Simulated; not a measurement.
# Pd4In4Eu4, PBE: a self-consistent calculation at fixed positions

Program: an electronic-structure code (development build), plane waves with its own PAW datasets. The cell is strained, with displaced atoms. It was generated, and needn't be a real material.

## Input

Lengths are in Å, energies in eV and positions fractional. Keys for the starting density, mixing and convergence are left out.

```yaml
crystal:
  lattice:
    - [7.529209, -0.01665, 0.069381]
    - [-0.009944, 4.360682, 0.000801]
    - [0.079174, 0.001531, 8.392272]
  atoms:
    - { symbol: Pd, position: [0.150959, 0.202784, 0.045669], spin: 1.0 }
    - { symbol: Pd, position: [0.369582, 0.723716, 0.604788], spin: 1.0 }
    - { symbol: Pd, position: [0.633885, 0.257965, 0.42134], spin: 1.0 }
    - { symbol: Pd, position: [0.900787, 0.769206, 0.95983], spin: 1.0 }
    - { symbol: In, position: [0.271582, 0.311728, 0.352539] }
    - { symbol: In, position: [0.228891, 0.6837, 0.901697] }
    - { symbol: In, position: [0.760459, 0.276949, 0.135593] }
    - { symbol: In, position: [0.756386, 0.755691, 0.642224] }
    - { symbol: Eu, position: [0.043875, 0.203803, 0.691379], spin: 7.0 }
    - { symbol: Eu, position: [0.489039, 0.888015, 0.108843], spin: 7.0 }
    - { symbol: Eu, position: [0.526584, 0.28126, 0.799207], spin: 7.0 }
    - { symbol: Eu, position: [0.925833, 0.730277, 0.292255], spin: 7.0 }
  symmetry: { detect: false, time_reversal: true }
kpoints:
  mp_grid: { grid: [3, 4, 2], shift: [0.0, 0.0, 0.5] }
magnetization:
  spin_polarized: true
scf:
  occupations: { method: methfessel_paxton, width: 0.0126 }
  lower_state_search: "off"
hamiltonian:
  pseudopotentials: { kind: paw }
  xc: pbe
basis:
  ecutwfc: 420
```

## Result

- Free energy: -85351.7358 eV per cell, -7112.6447 eV per atom (its zero depends on the PAW datasets)
- Energy extrapolated to zero smearing: -85351.7358 eV per cell
- Valence electrons: 192
- k-points at the start of the run: 12
- Spin: collinear
- Total spin moment of the cell: about 28.0 μB

Electrons near each atom are the smooth valence density's integral over a sphere (radii in Å: Pd 1.40, In 1.40, Eu 1.40). The spheres may overlap, only waves up to 11 Å⁻¹ are summed, and the values aren't ionic charges. The spin moments are the program's own, from other spheres that don't overlap.

| Atom | Electrons | Spin moment, μB |
|---|---|---|
| Pd 1 | 17.43 | -0.01 |
| Pd 2 | 17.22 | -0.03 |
| Pd 3 | 17.23 | -0.03 |
| Pd 4 | 17.39 | -0.02 |
| In 5 | 11.48 | 0.00 |
| In 6 | 11.93 | 0.01 |
| In 7 | 11.84 | 0.03 |
| In 8 | 11.60 | 0.03 |
| Eu 9 | 14.85 | 6.68 |
| Eu 10 | 15.00 | 6.63 |
| Eu 11 | 14.94 | 6.64 |
| Eu 12 | 14.93 | 6.60 |

Long-wave Fourier components of the smooth valence density, as its integral over the cell times exp(-iG·r), in electrons:

| h k l | d, Å | Re | Im |
|---|---|---|---|
| 0 0 1 | 8.391 | 14.4 | 3.95 |
| 1 0 0 | 7.528 | -0.02 | 0.80 |
| 1 0 1 | 5.656 | 29.1 | -10.0 |
| 1 0 -1 | 5.552 | 7.24 | -3.91 |
| 0 1 0 | 4.361 | 3.07 | -3.38 |
| 0 0 2 | 4.196 | 5.89 | -10.3 |
| 0 1 1 | 3.870 | 1.01 | 2.49 |
| 0 1 -1 | 3.869 | 21.3 | 8.63 |
| 1 -1 0 | 3.781 | 5.34 | -6.45 |
| 1 1 0 | 3.766 | -3.64 | 10.7 |
| 2 0 0 | 3.764 | 1.19 | 3.07 |
| 1 0 2 | 3.694 | -0.52 | -2.80 |
| 1 0 -2 | 3.636 | -0.59 | -10.3 |
| 1 -1 1 | 3.459 | -9.00 | 3.51 |

This state isn't known to be the ground state.
